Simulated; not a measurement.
# F6Rb2Ir, r2SCAN: a self-consistent calculation at fixed positions

Program: an electronic-structure code (development build), plane waves with its own PAW datasets. The cell is a known structure type with other elements put in, at an estimated volume. It was generated, and needn't be a real material.

## Input

Lengths are in Å, energies in eV and positions fractional. Keys for the starting density, mixing and convergence are left out.

```yaml
crystal:
  lattice:
    - [0.0, 4.222909, 4.222909]
    - [4.222909, 0.0, 4.222909]
    - [4.222909, 4.222909, 0.0]
  atoms:
    - { symbol: F, position: [0.805, 0.195, 0.195] }
    - { symbol: F, position: [0.195, 0.805, 0.195] }
    - { symbol: F, position: [0.195, 0.805, 0.805] }
    - { symbol: F, position: [0.805, 0.195, 0.805] }
    - { symbol: F, position: [0.195, 0.195, 0.805] }
    - { symbol: F, position: [0.805, 0.805, 0.195] }
    - { symbol: Rb, position: [0.25, 0.25, 0.25] }
    - { symbol: Rb, position: [0.75, 0.75, 0.75] }
    - { symbol: Ir, position: [0.0, 0.0, 0.0] }
kpoints:
  mp_grid: { grid: [4, 4, 4], shift: [0.0, 0.0, 0.0] }
magnetization:
  spin_polarized: false
scf:
  occupations: { method: fermi_dirac }
  lower_state_search: "off"
hamiltonian:
  pseudopotentials: { kind: paw }
  xc: r2scan
basis:
  ecutwfc: 500
```

## Result

- Free energy: -23355.6251 eV per cell, -2595.0695 eV per atom (its zero depends on the PAW datasets)
- Energy extrapolated to zero smearing: -23355.4997 eV per cell
- Valence electrons: 77
- k-points at the start of the run: 8
- Spin: not polarised

Electrons near each atom are the smooth valence density's integral over a sphere (radii in Å: F 0.96, Rb 1.40, Ir 1.40). The spheres may overlap, only waves up to 11 Å⁻¹ are summed, and the values aren't ionic charges.

| Atom | Electrons |
|---|---|
| F 1 | 7.08 |
| F 2 | 7.08 |
| F 3 | 7.08 |
| F 4 | 7.08 |
| F 5 | 7.08 |
| F 6 | 7.08 |
| Rb 7 | 7.46 |
| Rb 8 | 7.46 |
| Ir 9 | 21.90 |

Long-wave Fourier components of the smooth valence density, as the integral over the cell of the density times exp(-iG·r), in electrons:

| h k l | d, Å | Re | Im |
|---|---|---|---|
| 0 0 1 | 4.876 | 26.4 | 0.00 |
| 0 1 0 | 4.876 | 26.4 | 0.00 |
| 1 0 0 | 4.876 | 26.4 | 0.00 |
| 1 1 1 | 4.876 | 26.4 | 0.00 |
| 0 1 1 | 4.223 | 16.2 | 0.00 |
| 1 0 1 | 4.223 | 16.2 | 0.00 |
| 1 1 0 | 4.223 | 16.2 | 0.00 |
| 1 2 1 | 2.986 | 12.1 | 0.00 |
| 2 1 1 | 2.986 | 12.1 | 0.00 |
| 0 1 -1 | 2.986 | 12.1 | 0.00 |
| 1 0 -1 | 2.986 | 12.1 | 0.00 |
| 1 1 2 | 2.986 | 12.1 | 0.00 |
| 1 -1 0 | 2.986 | 12.1 | 0.00 |
| 0 1 2 | 2.546 | 6.48 | 0.00 |

This state isn't known to be the ground state.
